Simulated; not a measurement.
# MnCl, r2SCANh: a self-consistent calculation at fixed positions

Program: an electronic-structure code (development build), plane waves with its own PAW datasets. The cell is a known structure type with other elements put in, at an estimated volume. It was generated, and needn't be a real material.

## Input

Lengths are in Å, energies in eV and positions fractional. Keys for the starting density, mixing and convergence are left out.

```yaml
crystal:
  lattice:
    - [0.0, 2.76983375, 2.76983375]
    - [2.76983375, 0.0, 2.76983375]
    - [2.76983375, 2.76983375, 0.0]
  atoms:
    - { symbol: Mn, position: [0.0, 0.0, 0.0], spin: 4.5 }
    - { symbol: Cl, position: [0.25, 0.25, 0.25], spin: 0.0 }
kpoints:
  mp_grid: { grid: [3, 3, 3], shift: [0, 0, 0] }
magnetization:
  spin_polarized: true
scf:
  occupations: { method: fermi_dirac }
hamiltonian:
  pseudopotentials: { kind: paw }
  xc: r2scanh
basis:
  ecutwfc: 500
```

## Result

The hybrid ran on the mesh above. Its free energy and density were then corrected to a 6×6×6 mesh, by adding the change that an r2SCAN run showed between the two meshes.

- Free energy: -4987.7704 eV per cell, -2493.8852 eV per atom (its zero depends on the PAW datasets)
- Valence electrons: 22
- k-points at the start of the run: 4
- Spin: collinear
- Total spin moment of the cell: about 4.1 μB

Electrons near each atom are the smooth valence density's integral over a sphere (radii in Å: Mn 1.40, Cl 1.28). The spheres may overlap, only waves up to 11 Å⁻¹ are summed, and the values aren't ionic charges. The spin moments are the program's own, from other spheres that don't overlap.

| Atom | Electrons | Spin moment, μB |
|---|---|---|
| Mn 1 | 14.07 | 4.02 |
| Cl 2 | 6.41 | 0.02 |

Long-wave Fourier components of the smooth valence density, as its integral over the cell times exp(-iG·r), in electrons:

| h k l | d, Å | Re | Im |
|---|---|---|---|
| 0 1 0 | 3.198 | 10.7 | -3.71 |
| 1 0 0 | 3.198 | 10.7 | -3.71 |
| 0 0 1 | 3.198 | 10.7 | -3.71 |
| 1 1 1 | 3.198 | 10.7 | 3.71 |
| 0 1 1 | 2.770 | 6.71 | 0.00 |
| 1 0 1 | 2.770 | 6.71 | 0.00 |
| 1 1 0 | 2.770 | 6.71 | 0.00 |
| 1 -1 0 | 1.959 | 8.81 | 0.00 |
| 0 1 -1 | 1.959 | 8.81 | 0.00 |
| 1 0 -1 | 1.959 | 8.81 | 0.00 |
| 1 2 1 | 1.959 | 8.81 | 0.00 |
| 2 1 1 | 1.959 | 8.81 | 0.00 |
| 1 1 2 | 1.959 | 8.81 | 0.00 |
| 0 1 2 | 1.670 | 6.21 | 0.57 |

This state isn't known to be the ground state.
